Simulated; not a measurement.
# Co2N2, r2SCAN: a self-consistent calculation at fixed positions

Program: an electronic-structure code (development build), plane waves with its own PAW datasets. The cell is a known structure type with other elements put in, at an estimated volume. It was generated, and needn't be a real material.

## Input

Lengths are in Å, energies in eV and positions fractional. Keys for the starting density, mixing and convergence are left out.

```yaml
crystal:
  lattice:
    - [4.1635108, 2.0817554, 2.0817554]
    - [2.0817554, 4.1635108, 2.0817554]
    - [2.0817554, 2.0817554, 4.1635108]
  atoms:
    - { symbol: Co, position: [0.0, 0.0, 0.0], spin: 4.0 }
    - { symbol: Co, position: [0.5, 0.5, 0.5], spin: 4.0 }
    - { symbol: "N", position: [0.25, 0.25, 0.25] }
    - { symbol: "N", position: [0.75, 0.75, 0.75] }
kpoints:
  mp_grid: { grid: [7, 7, 7], shift: [0.0, 0.0, 0.0] }
magnetization:
  spin_polarized: true
scf:
  occupations: { method: fermi_dirac }
hamiltonian:
  pseudopotentials: { kind: paw }
  xc: r2scan
basis:
  ecutwfc: 500
```

## Result

- Free energy: -11030.9350 eV per cell, -2757.7337 eV per atom (its zero depends on the PAW datasets)
- Energy extrapolated to zero smearing: -11030.9090 eV per cell
- Valence electrons: 44
- k-points at the start of the run: 172 (the crystal's symmetry wasn't imposed)
- Spin: collinear, with every site's spin moment under 0.01 μB

Electrons near each atom are the smooth valence density's integral over a sphere (radii in Å: Co 1.39, N 1.02). The spheres may overlap, only waves up to 11 Å⁻¹ are summed, and the values aren't ionic charges.

| Atom | Electrons |
|---|---|
| Co 1 | 16.98 |
| Co 2 | 16.98 |
| N 3 | 4.86 |
| N 4 | 4.86 |

Long-wave Fourier components of the smooth valence density, as its integral over the cell times exp(-iG·r), in electrons:

| h k l | d, Å | Re | Im |
|---|---|---|---|
| 2 2 2 | 2.404 | 16.6 | 0.00 |
| 0 1 1 | 2.404 | 16.6 | 0.00 |
| 1 0 1 | 2.404 | 16.6 | 0.00 |
| 1 1 0 | 2.404 | 16.6 | 0.00 |
| 1 1 2 | 2.082 | 24.1 | 0.00 |
| 1 2 1 | 2.082 | 24.1 | 0.00 |
| 2 1 1 | 2.082 | 24.1 | 0.00 |
| 2 3 3 | 1.472 | 15.8 | 0.00 |
| 3 2 3 | 1.472 | 15.8 | 0.00 |
| 3 3 2 | 1.472 | 15.8 | 0.00 |
| 0 1 -1 | 1.472 | 15.8 | 0.00 |
| 1 0 -1 | 1.472 | 15.8 | 0.00 |
| 1 -1 0 | 1.472 | 15.8 | 0.00 |
| 4 3 3 | 1.255 | 9.90 | 0.00 |

This state isn't known to be the ground state.
